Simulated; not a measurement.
# Co2N4C2, r2SCAN: a self-consistent calculation at fixed positions

Program: an electronic-structure code (development build), plane waves with its own PAW datasets. The cell is strained, with displaced atoms. It was generated, and needn't be a real material.

## Input

Lengths are in Å, energies in eV and positions fractional. Keys for the starting density, mixing and convergence are left out.

```yaml
crystal:
  lattice:
    - [1.570963, 2.675407, -0.023205]
    - [-1.603422, 2.694148, -0.032179]
    - [0.026228, -0.093453, 9.395135]
  atoms:
    - { symbol: Co, position: [0.002924, 0.968109, 0.490826] }
    - { symbol: Co, position: [0.024232, 0.953724, 0.014326] }
    - { symbol: "N", position: [0.670055, 0.660179, 0.373986] }
    - { symbol: "N", position: [0.306252, 0.375131, 0.885671] }
    - { symbol: "N", position: [0.644362, 0.680474, 0.110475] }
    - { symbol: "N", position: [0.362658, 0.274711, 0.622905] }
    - { symbol: C, position: [0.670111, 0.684691, 0.243302] }
    - { symbol: C, position: [0.376492, 0.331794, 0.751414] }
kpoints:
  mp_grid: { grid: [7, 7, 2], shift: [0.5, 0.5, 0.0] }
magnetization:
  spin_polarized: false
scf:
  occupations: { method: fermi_dirac }
  lower_state_search: "off"
hamiltonian:
  pseudopotentials: { kind: paw }
  xc: r2scan
basis:
  ecutwfc: 500
```

## Result

- Free energy: -12302.8859 eV per cell, -1537.8607 eV per atom (its zero depends on the PAW datasets)
- Energy extrapolated to zero smearing: -12302.8201 eV per cell
- Valence electrons: 62
- k-points at the start of the run: 50
- Spin: not polarised

Electrons near each atom are the smooth valence density's integral over a sphere (radii in Å: Co 1.39, N 1.02, C 1.06). The spheres may overlap, only waves up to 11 Å⁻¹ are summed, and the values aren't ionic charges.

| Atom | Electrons |
|---|---|
| Co 1 | 16.62 |
| Co 2 | 17.00 |
| N 3 | 5.36 |
| N 4 | 5.24 |
| N 5 | 5.41 |
| N 6 | 5.34 |
| C 7 | 5.17 |
| C 8 | 5.07 |

Long-wave Fourier components of the smooth valence density, as the integral over the cell of the density times exp(-iG·r), in electrons:

| h k l | d, Å | Re | Im |
|---|---|---|---|
| 0 0 1 | 9.394 | 0.64 | -2.36 |
| 0 0 2 | 4.697 | 24.6 | -1.09 |
| 0 0 3 | 3.131 | 0.66 | -5.62 |
| 0 1 0 | 2.747 | 15.7 | 6.13 |
| 1 0 0 | 2.718 | 14.9 | -1.78 |
| 1 1 0 | 2.684 | 15.5 | 3.79 |
| 0 1 -1 | 2.647 | -12.3 | 3.58 |
| 0 1 1 | 2.626 | 9.27 | 0.34 |
| 1 0 -1 | 2.615 | -9.51 | -0.08 |
| 1 0 1 | 2.607 | 9.47 | -3.97 |
| 1 1 -1 | 2.595 | 10.2 | 1.00 |
| 1 1 1 | 2.567 | -9.23 | -1.70 |
| 0 1 -2 | 2.387 | 22.2 | 7.71 |
| 1 0 -2 | 2.358 | 22.8 | -2.67 |

This state isn't known to be the ground state. Spin polarisation was switched off, and a magnetic state may lie much lower.
